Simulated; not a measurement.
# Zr4C2S2, PBE: a self-consistent calculation at fixed positions

Program: an electronic-structure code (development build), plane waves with its own PAW datasets. The cell matches entry 9008972 of the Crystallography Open Database, at 1.032 times its volume per atom.

## Input

Lengths are in Å, energies in eV and positions fractional. Keys for the starting density, mixing and convergence are left out.

```yaml
crystal:
  lattice:
    - [1.715925, 2.972068, 0.0]
    - [-1.715925, 2.972068, 0.0]
    - [0.0, 0.0, 12.237843]
  atoms:
    - { symbol: Zr, position: [0.33333, 0.33334, 0.099] }
    - { symbol: Zr, position: [0.66666, 0.66667, 0.599] }
    - { symbol: Zr, position: [0.33333, 0.33334, 0.401] }
    - { symbol: Zr, position: [0.66667, 0.66667, 0.901] }
    - { symbol: C, position: [0.0, 0.0, 0.0] }
    - { symbol: C, position: [0.0, 0.0, 0.5] }
    - { symbol: S, position: [0.66667, 0.66666, 0.25] }
    - { symbol: S, position: [0.33334, 0.33333, 0.75] }
kpoints:
  mp_grid: { grid: [6, 6, 2], shift: [0.0, 0.0, 0.0] }
magnetization:
  spin_polarized: false
scf:
  occupations: { method: fermi_dirac, width: 0.0113 }
  lower_state_search: "off"
hamiltonian:
  pseudopotentials: { kind: paw }
  xc: pbe
total_charge: 1
basis:
  ecutwfc: 420
```

## Result

- Free energy: -19066.5841 eV per cell, -2383.3230 eV per atom (its zero depends on the PAW datasets)
- Energy extrapolated to zero smearing: -19066.5826 eV per cell
- Valence electrons: 67
- k-points at the start of the run: 14
- Spin: not polarised

Electrons near each atom are the smooth valence density's integral over a sphere (radii in Å: Zr 1.40, C 1.06, S 1.32). The spheres may overlap, only waves up to 11 Å⁻¹ are summed, and the values aren't ionic charges.

| Atom | Electrons |
|---|---|
| Zr 1 | 10.09 |
| Zr 2 | 10.09 |
| Zr 3 | 10.09 |
| Zr 4 | 10.09 |
| C 5 | 3.85 |
| C 6 | 3.85 |
| S 7 | 5.46 |
| S 8 | 5.46 |

Long-wave Fourier components of the smooth valence density, as its integral over the cell times exp(-iG·r), in electrons:

| h k l | d, Å | Re | Im |
|---|---|---|---|
| 0 0 2 | 6.119 | 10.0 | 0.00 |
| 0 0 4 | 3.059 | -8.47 | 0.00 |
| 1 0 0 | 2.972 | -9.41 | 0.00 |
| 0 1 0 | 2.972 | -9.41 | 0.00 |
| 1 1 0 | 2.972 | -9.41 | 0.00 |
| 0 1 1 | 2.888 | -7.09 | 0.00 |
| 0 1 -1 | 2.888 | 7.09 | 0.00 |
| 1 0 1 | 2.888 | -7.09 | 0.00 |
| 1 0 -1 | 2.888 | 7.09 | 0.00 |
| 1 1 1 | 2.888 | 7.09 | 0.00 |
| 1 1 -1 | 2.888 | -7.09 | 0.00 |
| 1 0 2 | 2.673 | 3.01 | 0.00 |
| 1 0 -2 | 2.673 | 3.01 | 0.00 |
| 0 1 2 | 2.673 | 3.01 | 0.00 |

This state isn't known to be the ground state.
